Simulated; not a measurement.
# Pr4F4Cd2Se4, r2SCAN: a self-consistent calculation at fixed positions

Program: an electronic-structure code (development build), plane waves with its own PAW datasets. The cell is a known structure type with other elements put in, at an estimated volume. It was generated, and needn't be a real material.

## Input

Lengths are in Å, energies in eV and positions fractional. Keys for the starting density, mixing and convergence are left out.

```yaml
crystal:
  lattice:
    - [4.078167, 0.0, 0.0]
    - [0.0, 4.078167, 0.0]
    - [0.0, 0.0, 18.761115]
  atoms:
    - { symbol: Pr, position: [0.5, 0.0, 0.18464] }
    - { symbol: Pr, position: [0.5, 0.0, 0.68464] }
    - { symbol: Pr, position: [0.0, 0.5, 0.31536] }
    - { symbol: Pr, position: [0.0, 0.5, 0.81536] }
    - { symbol: F, position: [0.0, 0.0, 0.24891] }
    - { symbol: F, position: [0.5, 0.5, 0.74891] }
    - { symbol: F, position: [0.5, 0.5, 0.25109] }
    - { symbol: F, position: [0.0, 0.0, 0.75109] }
    - { symbol: Cd, position: [0.0, 0.0, 0.0] }
    - { symbol: Cd, position: [0.5, 0.5, 0.5] }
    - { symbol: Se, position: [0.0, 0.5, 0.59314] }
    - { symbol: Se, position: [0.0, 0.5, 0.09314] }
    - { symbol: Se, position: [0.5, 0.0, 0.90686] }
    - { symbol: Se, position: [0.5, 0.0, 0.40686] }
kpoints:
  mp_grid: { grid: [5, 5, 1], shift: [0.5, 0.5, 0.5] }
magnetization:
  spin_polarized: false
scf:
  occupations: { method: fermi_dirac }
  lower_state_search: standard
hamiltonian:
  pseudopotentials: { kind: paw }
  xc: r2scan
basis:
  ecutwfc: 500
```

## Result

- Free energy: -69497.0298 eV per cell, -4964.0736 eV per atom (its zero depends on the PAW datasets)
- Energy extrapolated to zero smearing: -69496.3434 eV per cell
- Valence electrons: 184
- k-points at the start of the run: 13 (the crystal's symmetry wasn't imposed)
- Spin: not polarised

Electrons near each atom are the smooth valence density's integral over a sphere (radii in Å: Pr 1.40, F 0.96, Cd 1.40, Se 1.40). The spheres may overlap, only waves up to 11 Å⁻¹ are summed, and the values aren't ionic charges.

| Atom | Electrons |
|---|---|
| Pr 1 | 10.49 |
| Pr 2 | 10.49 |
| Pr 3 | 10.49 |
| Pr 4 | 10.49 |
| F 5 | 6.81 |
| F 6 | 6.81 |
| F 7 | 6.81 |
| F 8 | 6.81 |
| Cd 9 | 18.73 |
| Cd 10 | 18.73 |
| Se 11 | 15.05 |
| Se 12 | 15.05 |
| Se 13 | 15.05 |
| Se 14 | 15.05 |

Long-wave Fourier components of the smooth valence density, as its integral over the cell times exp(-iG·r), in electrons:

| h k l | d, Å | Re | Im |
|---|---|---|---|
| 0 0 2 | 9.381 | 3.05 | 0.00 |
| 0 0 4 | 4.690 | 18.2 | 0.00 |
| 0 1 0 | 4.078 | 0.00 | -0.06 |
| 1 0 0 | 4.078 | 0.00 | 0.06 |
| 0 1 1 | 3.985 | 31.4 | 0.00 |
| 0 1 -1 | 3.985 | 31.3 | 0.00 |
| 1 0 1 | 3.985 | 31.4 | 0.00 |
| 1 0 -1 | 3.985 | 31.3 | 0.00 |
| 0 1 2 | 3.740 | 0.00 | 24.4 |
| 0 1 -2 | 3.740 | 0.00 | -24.3 |
| 1 0 2 | 3.740 | 0.00 | -24.4 |
| 1 0 -2 | 3.740 | 0.00 | 24.3 |
| 0 1 3 | 3.416 | 28.5 | 0.00 |
| 0 1 -3 | 3.416 | 28.6 | 0.00 |

This state isn't known to be the ground state.
